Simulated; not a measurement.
# F12Br4, r2SCAN: a self-consistent calculation at fixed positions

Program: an electronic-structure code (development build), plane waves with its own PAW datasets. The cell is a slab in vacuum. It was generated, and needn't be a real material.

## Input

Lengths are in Å, energies in eV and positions fractional. Keys for the starting density, mixing and convergence are left out.

```yaml
crystal:
  lattice:
    - [4.740145, 0.0, 0.0]
    - [-0.12437, 6.804437, 0.0]
    - [0.0, 0.0, 25.33626145]
  atoms:
    - { symbol: F, position: [0.709973, 0.03694, 0.41432265] }
    - { symbol: F, position: [0.368285, 0.053906, 0.58774032] }
    - { symbol: F, position: [0.027748, 0.531671, 0.37465693] }
    - { symbol: F, position: [0.689811, 0.545242, 0.54596352] }
    - { symbol: F, position: [0.110502, 0.796898, 0.49171352] }
    - { symbol: F, position: [0.772901, 0.804261, 0.66451246] }
    - { symbol: F, position: [0.285303, 0.291423, 0.47010384] }
    - { symbol: F, position: [0.950762, 0.299192, 0.64196077] }
    - { symbol: F, position: [0.540387, 0.705329, 0.43546302] }
    - { symbol: F, position: [0.206074, 0.708085, 0.60716042] }
    - { symbol: F, position: [0.190678, 0.194567, 0.35122991] }
    - { symbol: F, position: [0.852561, 0.206657, 0.52529753] }
    - { symbol: Br, position: [0.412696, 0.934181, 0.45260912] }
    - { symbol: Br, position: [0.072825, 0.943551, 0.62584024] }
    - { symbol: Br, position: [0.331448, 0.430455, 0.33548754] }
    - { symbol: Br, position: [0.982947, 0.434937, 0.50825356] }
kpoints:
  mp_grid: { grid: [4, 3, 1], shift: [0.5, 0.5, 0.0] }
magnetization:
  spin_polarized: false
scf:
  occupations: { method: fermi_dirac }
  lower_state_search: "off"
hamiltonian:
  pseudopotentials: { kind: paw }
  xc: r2scan
efield:
  axis: 3
  dipole_correction: true
basis:
  ecutwfc: 500
```

## Result

- Free energy: -20863.8315 eV per cell, -1303.9895 eV per atom (its zero depends on the PAW datasets)
- Energy extrapolated to zero smearing: -20863.6601 eV per cell
- Valence electrons: 112
- k-points at the start of the run: 6
- Spin: not polarised

Electrons near each atom are the smooth valence density's integral over a sphere (radii in Å: F 0.96, Br 1.40). The spheres may overlap, only waves up to 11 Å⁻¹ are summed, and the values aren't ionic charges.

| Atom | Electrons |
|---|---|
| F 1 | 6.68 |
| F 2 | 6.65 |
| F 3 | 6.61 |
| F 4 | 6.64 |
| F 5 | 6.65 |
| F 6 | 6.59 |
| F 7 | 6.65 |
| F 8 | 6.46 |
| F 9 | 6.71 |
| F 10 | 6.64 |
| F 11 | 6.66 |
| F 12 | 6.71 |
| Br 13 | 6.68 |
| Br 14 | 6.41 |
| Br 15 | 6.39 |
| Br 16 | 6.65 |

Long-wave Fourier components of the smooth valence density, as its integral over the cell times exp(-iG·r), in electrons:

| h k l | d, Å | Re | Im |
|---|---|---|---|
| 0 0 1 | 25.336 | -90.1 | 1.41 |
| 0 0 2 | 12.668 | 40.3 | -1.61 |
| 0 0 3 | 8.445 | 3.39 | -0.32 |
| 0 1 0 | 6.804 | 0.73 | -1.11 |
| 0 1 1 | 6.572 | -9.71 | 7.86 |
| 0 1 -1 | 6.572 | 7.51 | -7.10 |
| 0 0 4 | 6.334 | -17.5 | 3.95 |
| 0 1 2 | 5.994 | 9.09 | -6.26 |
| 0 1 -2 | 5.994 | -6.84 | 8.00 |
| 0 1 3 | 5.299 | 2.91 | -2.01 |
| 0 1 -3 | 5.299 | -0.96 | 0.59 |
| 0 0 5 | 5.067 | 5.28 | -7.12 |
| 1 0 0 | 4.739 | 12.5 | -8.80 |
| 1 0 1 | 4.659 | -17.1 | 13.5 |

This state isn't known to be the ground state.
